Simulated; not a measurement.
# As2Li2O6, r2SCAN: a self-consistent calculation at fixed positions

Program: an electronic-structure code (development build), plane waves with its own PAW datasets. The cell is strained, with displaced atoms. It was generated, and needn't be a real material.

## Input

Lengths are in Å, energies in eV and positions fractional. Keys for the starting density, mixing and convergence are left out.

```yaml
crystal:
  lattice:
    - [2.451172, 4.251785, -0.015625]
    - [-2.406262, 4.225856, 0.069845]
    - [-0.099172, -2.795041, 4.76296]
  atoms:
    - { symbol: As, position: [0.332238, 0.280921, 0.987874] }
    - { symbol: As, position: [0.657642, 0.625432, 0.945099] }
    - { symbol: Li, position: [0.190234, 0.142852, 0.427871] }
    - { symbol: Li, position: [0.874098, 0.841352, 0.59139] }
    - { symbol: O, position: [0.313688, 0.553746, 0.802172] }
    - { symbol: O, position: [0.003797, 0.285493, 0.828761] }
    - { symbol: O, position: [0.557899, 0.938443, 0.775511] }
    - { symbol: O, position: [0.662247, 0.439572, 0.200949] }
    - { symbol: O, position: [0.076197, 0.664254, 0.175848] }
    - { symbol: O, position: [0.487937, 0.033453, 0.25843] }
kpoints:
  mp_grid: { grid: [5, 5, 4], shift: [0.0, 0.5, 0.0] }
magnetization:
  spin_polarized: false
scf:
  occupations: { method: fermi_dirac }
  lower_state_search: "off"
hamiltonian:
  pseudopotentials: { kind: paw }
  xc: r2scan
basis:
  ecutwfc: 500
```

## Result

- Free energy: -13546.4286 eV per cell, -1354.6429 eV per atom (its zero depends on the PAW datasets)
- Energy extrapolated to zero smearing: -13546.4286 eV per cell
- Valence electrons: 72
- k-points at the start of the run: 51
- Spin: not polarised

Electrons near each atom are the smooth valence density's integral over a sphere (radii in Å: As 1.40, Li 1.40, O 0.95). The spheres may overlap, only waves up to 11 Å⁻¹ are summed, and the values aren't ionic charges.

| Atom | Electrons |
|---|---|
| As 1 | 17.76 |
| As 2 | 15.98 |
| Li 3 | 3.27 |
| Li 4 | 3.13 |
| O 5 | 5.94 |
| O 6 | 6.36 |
| O 7 | 5.88 |
| O 8 | 5.77 |
| O 9 | 5.80 |
| O 10 | 5.71 |

Long-wave Fourier components of the smooth valence density, as the integral over the cell of the density times exp(-iG·r), in electrons:

| h k l | d, Å | Re | Im |
|---|---|---|---|
| 0 0 1 | 4.779 | 28.6 | 4.75 |
| 0 1 0 | 4.065 | -11.3 | -2.87 |
| 1 1 -1 | 4.050 | -12.9 | -0.28 |
| 1 0 0 | 4.033 | -14.5 | -2.31 |
| 1 0 -1 | 3.684 | -10.8 | -0.86 |
| 1 1 0 | 3.669 | -16.0 | -1.84 |
| 0 1 -1 | 3.562 | -13.8 | -1.67 |
| 0 1 1 | 2.776 | -14.6 | -4.43 |
| 1 1 -2 | 2.719 | -16.2 | 2.91 |
| 1 0 1 | 2.703 | -8.36 | -1.50 |
| 2 1 -1 | 2.454 | 6.34 | 2.56 |
| 1 2 -1 | 2.430 | 10.9 | 5.62 |
| 1 -1 0 | 2.428 | 9.90 | -1.76 |
| 1 0 -2 | 2.401 | -2.26 | 2.93 |

This state isn't known to be the ground state.
